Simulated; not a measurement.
# CoMn, PBEsol: a self-consistent calculation at fixed positions

Program: an electronic-structure code (development build), plane waves with its own PAW datasets. The cell is a known structure type with other elements put in, at an estimated volume. It was generated, and needn't be a real material.

## Input

Lengths are in Å, energies in eV and positions fractional. Keys for the starting density, mixing and convergence are left out.

```yaml
crystal:
  lattice:
    - [2.86609288, 0.0, 0.0]
    - [0.0, 2.86609288, 0.0]
    - [0.0, 0.0, 2.86609288]
  atoms:
    - { symbol: Co, position: [0.0, 0.0, 0.0], spin: 2.16, spin_axis: [0.0, 0.0, 1.0] }
    - { symbol: Mn, position: [0.5, 0.5, 0.5], spin: 3.24, spin_axis: [0.86603, 0.0, 0.5] }
kpoints:
  mp_grid: { grid: [6, 6, 6], shift: [0.5, 0.5, 0.5] }
magnetization:
  noncollinear: true
  spin_orbit: false
scf:
  occupations: { method: cold, width: 0.0947 }
hamiltonian:
  pseudopotentials: { kind: paw }
  xc: pbesol
basis:
  ecutwfc: 420
```

## Result

The moments were held by a constraint that the input above leaves out: spin_locking {"lock_directions": true}.

- Free energy: -8961.5024 eV per cell, -4480.7512 eV per atom (its zero depends on the PAW datasets)
- Energy extrapolated to zero smearing: -8961.4994 eV per cell
- Valence electrons: 32
- k-points at the start of the run: 10
- Spin: spinor wavefunctions
- Total spin moment of the cell: about (2.6, 0.0, 2.7) μB

Electrons near each atom are the smooth valence density's integral over a sphere (radii in Å: Co 1.39, Mn 1.40). The spheres may overlap, only waves up to 11 Å⁻¹ are summed, and the values aren't ionic charges. The spin moments are the program's own, under a smooth weight round each atom that overlaps its neighbours', so an atom can show some of a neighbour's spin and they needn't add up to the total.

| Atom | Electrons | Spin moment (x, y, z), μB |
|---|---|---|
| Co 1 | 16.89 | 0.10, 0.00, 1.26 |
| Mn 2 | 14.68 | 2.41, 0.00, 1.41 |

Long-wave Fourier components of the smooth valence density, as its integral over the cell times exp(-iG·r), in electrons:

| h k l | d, Å | Re | Im |
|---|---|---|---|
| 0 0 1 | 2.866 | 2.20 | 0.00 |
| 0 1 0 | 2.866 | 2.20 | 0.00 |
| 1 0 0 | 2.866 | 2.20 | 0.00 |
| 0 1 1 | 2.027 | 17.2 | 0.00 |
| 0 1 -1 | 2.027 | 17.2 | 0.00 |
| 1 0 1 | 2.027 | 17.2 | 0.00 |
| 1 0 -1 | 2.027 | 17.2 | 0.00 |
| 1 1 0 | 2.027 | 17.2 | 0.00 |
| 1 -1 0 | 2.027 | 17.2 | 0.00 |
| 1 1 1 | 1.655 | 1.92 | 0.00 |
| 1 1 -1 | 1.655 | 1.92 | 0.00 |
| 1 -1 1 | 1.655 | 1.92 | 0.00 |
| 1 -1 -1 | 1.655 | 1.92 | 0.00 |
| 0 0 2 | 1.433 | 11.5 | 0.00 |
